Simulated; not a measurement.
# F2O2KPb, PBE: a self-consistent calculation at fixed positions

Program: an electronic-structure code (development build), plane waves with its own PAW datasets. The cell is a known structure type with other elements put in, at an estimated volume. It was generated, and needn't be a real material.

## Input

Lengths are in Å, energies in eV and positions fractional. Keys for the starting density, mixing and convergence are left out.

```yaml
crystal:
  lattice:
    - [1.31574, -4.01956, 0.0]
    - [0.0, 2.225121, -3.596788]
    - [5.481983, 4.01956, 0.0]
  atoms:
    - { symbol: F, position: [0.356, 0.644, 0.068] }
    - { symbol: F, position: [0.644, 0.356, 0.932] }
    - { symbol: O, position: [0.102, 0.898, 0.306] }
    - { symbol: O, position: [0.898, 0.102, 0.694] }
    - { symbol: K, position: [0.5, 0.5, 0.5] }
    - { symbol: Pb, position: [0.0, 0.0, 0.0] }
kpoints:
  mp_grid: { grid: [5, 5, 3], shift: [0.0, 0.0, 0.0] }
magnetization:
  spin_polarized: false
scf:
  occupations: { method: tetrahedron }
  lower_state_search: "off"
hamiltonian:
  pseudopotentials: { kind: paw }
  xc: pbe
basis:
  ecutwfc: 420
```

## Result

- Free energy: -16192.8700 eV per cell, -2698.8117 eV per atom (its zero depends on the PAW datasets)
- Valence electrons: 49
- k-points at the start of the run: 24
- Spin: not polarised

Electrons near each atom are the smooth valence density's integral over a sphere (radii in Å: F 0.96, O 0.95, K 1.40, Pb 1.40). The spheres may overlap, only waves up to 11 Å⁻¹ are summed, and the values aren't ionic charges.

| Atom | Electrons |
|---|---|
| F 1 | 6.67 |
| F 2 | 6.67 |
| O 3 | 5.51 |
| O 4 | 5.51 |
| K 5 | 7.87 |
| Pb 6 | 12.19 |

Long-wave Fourier components of the smooth valence density, as its integral over the cell times exp(-iG·r), in electrons:

| h k l | d, Å | Re | Im |
|---|---|---|---|
| 0 0 1 | 6.344 | 12.3 | 0.00 |
| 1 -1 -1 | 3.597 | 3.25 | 0.00 |
| 0 1 0 | 3.597 | 3.25 | 0.00 |
| 1 0 0 | 3.597 | 3.25 | 0.00 |
| 1 -1 0 | 3.418 | 13.9 | 0.00 |
| 0 1 1 | 3.418 | 13.9 | 0.00 |
| 1 0 -1 | 3.418 | 13.9 | 0.00 |
| 0 0 2 | 3.172 | 13.4 | 0.00 |
| 1 0 1 | 2.902 | -4.81 | 0.00 |
| 1 -1 -2 | 2.902 | -4.81 | 0.00 |
| 0 1 -1 | 2.902 | -4.81 | 0.00 |
| 0 1 2 | 2.639 | -4.15 | 0.00 |
| 1 0 -2 | 2.639 | -4.15 | 0.00 |
| 1 -1 1 | 2.639 | -4.15 | 0.00 |

This state isn't known to be the ground state.
